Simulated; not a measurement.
# SnSe4Cu2Zn, PBE with spin-orbit coupling: a self-consistent calculation at fixed positions

Program: an electronic-structure code (development build), plane waves with its own PAW datasets. The cell is strained, with displaced atoms. It was generated, and needn't be a real material.

## Input

Lengths are in Å, energies in eV and positions fractional. Keys for the starting density, mixing and convergence are left out.

```yaml
crystal:
  lattice:
    - [-0.030029, 5.913352, 0.023476]
    - [5.911551, -0.030029, 0.019931]
    - [2.920898, 2.918265, -5.798742]
  atoms:
    - { symbol: Sn, position: [0.533276, 0.518403, 0.984277] }
    - { symbol: Se, position: [0.674522, 0.652062, 0.212295] }
    - { symbol: Se, position: [0.385616, 0.880062, 0.747487] }
    - { symbol: Se, position: [0.13869, 0.112927, 0.253373] }
    - { symbol: Se, position: [0.875872, 0.35837, 0.756579] }
    - { symbol: Cu, position: [0.771514, 0.26801, 0.491302], spin: 1, spin_axis: [0.41032, 0.40995, -0.8146] }
    - { symbol: Cu, position: [0.26479, 0.750817, 0.481462], spin: 1, spin_axis: [0.41032, 0.40995, -0.8146] }
    - { symbol: Zn, position: [0.02142, 0.985858, 0.979074] }
kpoints:
  mp_grid: { grid: [4, 4, 3], shift: [0.5, 0.5, 0.0] }
magnetization:
  noncollinear: true
  spin_orbit: true
scf:
  occupations: { method: fermi_dirac }
hamiltonian:
  pseudopotentials: { kind: paw_fr }
  xc: pbe
basis:
  ecutwfc: 420
```

## Result

- Free energy: -44475.6736 eV per cell, -5559.4592 eV per atom (its zero depends on the PAW datasets)
- Energy extrapolated to zero smearing: -44475.6624 eV per cell
- Valence electrons: 128
- k-points at the start of the run: 48
- Spin: spinor wavefunctions, with every site's spin moment under 0.01 μB

Electrons near each atom are the smooth valence density's integral over a sphere (radii in Å: Sn 1.40, Se 1.40, Cu 1.40, Zn 1.40). The spheres may overlap, only waves up to 11 Å⁻¹ are summed, and the values aren't ionic charges.

| Atom | Electrons |
|---|---|
| Sn 1 | 12.33 |
| Se 2 | 15.18 |
| Se 3 | 15.11 |
| Se 4 | 15.01 |
| Se 5 | 15.12 |
| Cu 6 | 18.35 |
| Cu 7 | 18.31 |
| Zn 8 | 11.32 |

Long-wave Fourier components of the smooth valence density, as its integral over the cell times exp(-iG·r), in electrons:

| h k l | d, Å | Re | Im |
|---|---|---|---|
| 0 0 1 | 5.820 | -9.32 | -0.08 |
| 1 0 0 | 5.289 | 2.05 | 3.19 |
| 0 1 0 | 5.285 | 1.26 | 3.32 |
| 0 1 1 | 5.256 | 2.45 | 3.42 |
| 1 0 1 | 5.255 | -2.92 | 1.55 |
| 1 -1 0 | 4.202 | -13.5 | -3.33 |
| 1 1 1 | 4.159 | -12.7 | 4.64 |
| 1 -1 -1 | 3.408 | 54.8 | 36.9 |
| 1 -1 1 | 3.405 | 45.5 | -46.4 |
| 1 1 0 | 3.401 | 41.9 | -54.0 |
| 1 1 2 | 3.367 | 49.0 | 47.3 |
| 1 0 -1 | 3.256 | -1.01 | 6.04 |
| 0 1 -1 | 3.254 | -3.79 | 4.35 |
| 0 1 2 | 3.234 | -2.15 | 4.61 |

This state isn't known to be the ground state.
